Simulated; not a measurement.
# Ta2S6Ag2, r2SCAN: a self-consistent calculation at fixed positions

Program: an electronic-structure code (development build), plane waves with its own PAW datasets. The cell is a slab in vacuum. It was generated, and needn't be a real material.

## Input

Lengths are in Å, energies in eV and positions fractional. Keys for the starting density, mixing and convergence are left out.

```yaml
crystal:
  lattice:
    - [3.358888, 0.0, 0.0]
    - [1.646382, 10.426959, 0.0]
    - [0.0, 0.0, 21.15667786]
  atoms:
    - { symbol: Ta, position: [0.362262, 0.499055, 0.51093349] }
    - { symbol: Ta, position: [0.791494, 0.799379, 0.40421079] }
    - { symbol: S, position: [0.992153, 0.374969, 0.44491825] }
    - { symbol: S, position: [0.198097, 0.918818, 0.47175062] }
    - { symbol: Ag, position: [0.207622, 0.862258, 0.56958359] }
    - { symbol: Ag, position: [0.03832, 0.154277, 0.46147684] }
    - { symbol: S, position: [0.847575, 0.668692, 0.51214903] }
    - { symbol: S, position: [0.490112, 0.277881, 0.55928717] }
    - { symbol: S, position: [0.310396, 0.62569, 0.4017644] }
    - { symbol: S, position: [0.897931, 0.485672, 0.5982356] }
kpoints:
  mp_grid: { grid: [5, 2, 1], shift: [0.0, 0.0, 0.0] }
magnetization:
  spin_polarized: false
scf:
  occupations: { method: methfessel_paxton, width: 0.0578 }
  lower_state_search: "off"
hamiltonian:
  pseudopotentials: { kind: paw }
  xc: r2scan
efield:
  axis: 3
  dipole_correction: true
basis:
  ecutwfc: 500
```

## Result

- Free energy: -40531.8697 eV per cell, -4053.1870 eV per atom (its zero depends on the PAW datasets)
- Energy extrapolated to zero smearing: -40531.8696 eV per cell
- Valence electrons: 100
- k-points at the start of the run: 6
- Spin: not polarised

Electrons near each atom are the smooth valence density's integral over a sphere (radii in Å: Ta 1.40, S 1.32, Ag 1.40). The spheres may overlap, only waves up to 11 Å⁻¹ are summed, and the values aren't ionic charges.

| Atom | Electrons |
|---|---|
| Ta 1 | 11.38 |
| Ta 2 | 11.09 |
| S 3 | 5.45 |
| S 4 | 5.66 |
| Ag 5 | 18.11 |
| Ag 6 | 18.03 |
| S 7 | 5.58 |
| S 8 | 5.10 |
| S 9 | 5.45 |
| S 10 | 5.29 |

Long-wave Fourier components of the smooth valence density, as its integral over the cell times exp(-iG·r), in electrons:

| h k l | d, Å | Re | Im |
|---|---|---|---|
| 0 0 1 | 21.157 | -90.9 | -3.32 |
| 0 0 2 | 10.578 | 67.3 | 5.02 |
| 0 1 0 | 10.427 | 1.28 | 11.7 |
| 0 1 1 | 9.353 | -1.05 | -10.0 |
| 0 1 -1 | 9.353 | -1.81 | -7.29 |
| 0 1 2 | 7.426 | 3.06 | 3.27 |
| 0 1 -2 | 7.426 | -0.08 | -1.37 |
| 0 0 3 | 7.052 | -37.4 | -4.61 |
| 0 1 3 | 5.842 | -7.06 | 4.97 |
| 0 1 -3 | 5.842 | 5.93 | 10.7 |
| 0 0 4 | 5.289 | 10.6 | 3.00 |
| 0 2 0 | 5.213 | -6.51 | 9.12 |
| 0 2 1 | 5.062 | -2.98 | -1.33 |
| 0 2 -1 | 5.062 | 13.5 | -13.1 |

This state isn't known to be the ground state.
